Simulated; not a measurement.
# CaCuF2, PBE0: a self-consistent calculation at fixed positions

Program: an electronic-structure code (development build), plane waves with its own PAW datasets. The cell is a known structure type with other elements put in, at an estimated volume. It was generated, and needn't be a real material.

## Input

Lengths are in Å, energies in eV and positions fractional. Keys for the starting density, mixing and convergence are left out.

```yaml
crystal:
  lattice:
    - [4.01206895, 0.0, 0.0]
    - [0.0, 4.01206895, 0.0]
    - [0.0, 0.0, 3.30581302]
  atoms:
    - { symbol: Ca, position: [0.5, 0.5, 0.5], spin: 0.0 }
    - { symbol: Cu, position: [0.0, 0.0, 0.0], spin: 0.7 }
    - { symbol: F, position: [0.0, 0.5, 0.0], spin: 0.0 }
    - { symbol: F, position: [0.5, 0.0, 0.0], spin: 0.0 }
  symmetry: { detect: false, time_reversal: true }
kpoints:
  mp_grid: { grid: [3, 3, 3], shift: [0, 0, 0] }
magnetization:
  spin_polarized: true
scf:
  occupations: { method: fermi_dirac }
hamiltonian:
  pseudopotentials: { kind: paw }
  xc: pbe0
basis:
  ecutwfc: 420
```

## Result

The hybrid ran on the mesh above. Its free energy and density were then corrected to a 5×5×5 mesh, by adding the change that a PBE run showed between the two meshes.

- Free energy: -10060.1219 eV per cell, -2515.0305 eV per atom (its zero depends on the PAW datasets)
- Valence electrons: 43
- k-points at the start of the run: 14
- Spin: collinear
- Total spin moment of the cell: about 0.9 μB

Electrons near each atom are the smooth valence density's integral over a sphere (radii in Å: Ca 1.40, Cu 1.40, F 0.96). The spheres may overlap, only waves up to 11 Å⁻¹ are summed, and the values aren't ionic charges. The spin moments are the program's own, from other spheres that don't overlap.

| Atom | Electrons | Spin moment, μB |
|---|---|---|
| Ca 1 | 8.26 | 0.08 |
| Cu 2 | 18.87 | 0.13 |
| F 3 | 6.79 | 0.07 |
| F 4 | 6.79 | 0.07 |

Long-wave Fourier components of the smooth valence density, as its integral over the cell times exp(-iG·r), in electrons:

| h k l | d, Å | Re | Im |
|---|---|---|---|
| 0 1 0 | 4.012 | 9.62 | 0.00 |
| 1 0 0 | 4.012 | 9.62 | 0.00 |
| 0 0 1 | 3.306 | 20.5 | 0.00 |
| 1 1 0 | 2.837 | 9.01 | 0.00 |
| 1 -1 0 | 2.837 | 9.01 | 0.00 |
| 0 1 1 | 2.551 | 18.3 | 0.00 |
| 0 1 -1 | 2.551 | 18.3 | 0.00 |
| 1 0 1 | 2.551 | 18.3 | 0.00 |
| 1 0 -1 | 2.551 | 18.3 | 0.00 |
| 1 1 1 | 2.153 | -0.50 | 0.00 |
| 1 1 -1 | 2.153 | -0.50 | 0.00 |
| 1 -1 1 | 2.153 | -0.50 | 0.00 |
| 1 -1 -1 | 2.153 | -0.50 | 0.00 |
| 0 2 0 | 2.006 | 23.2 | 0.00 |

This state isn't known to be the ground state.
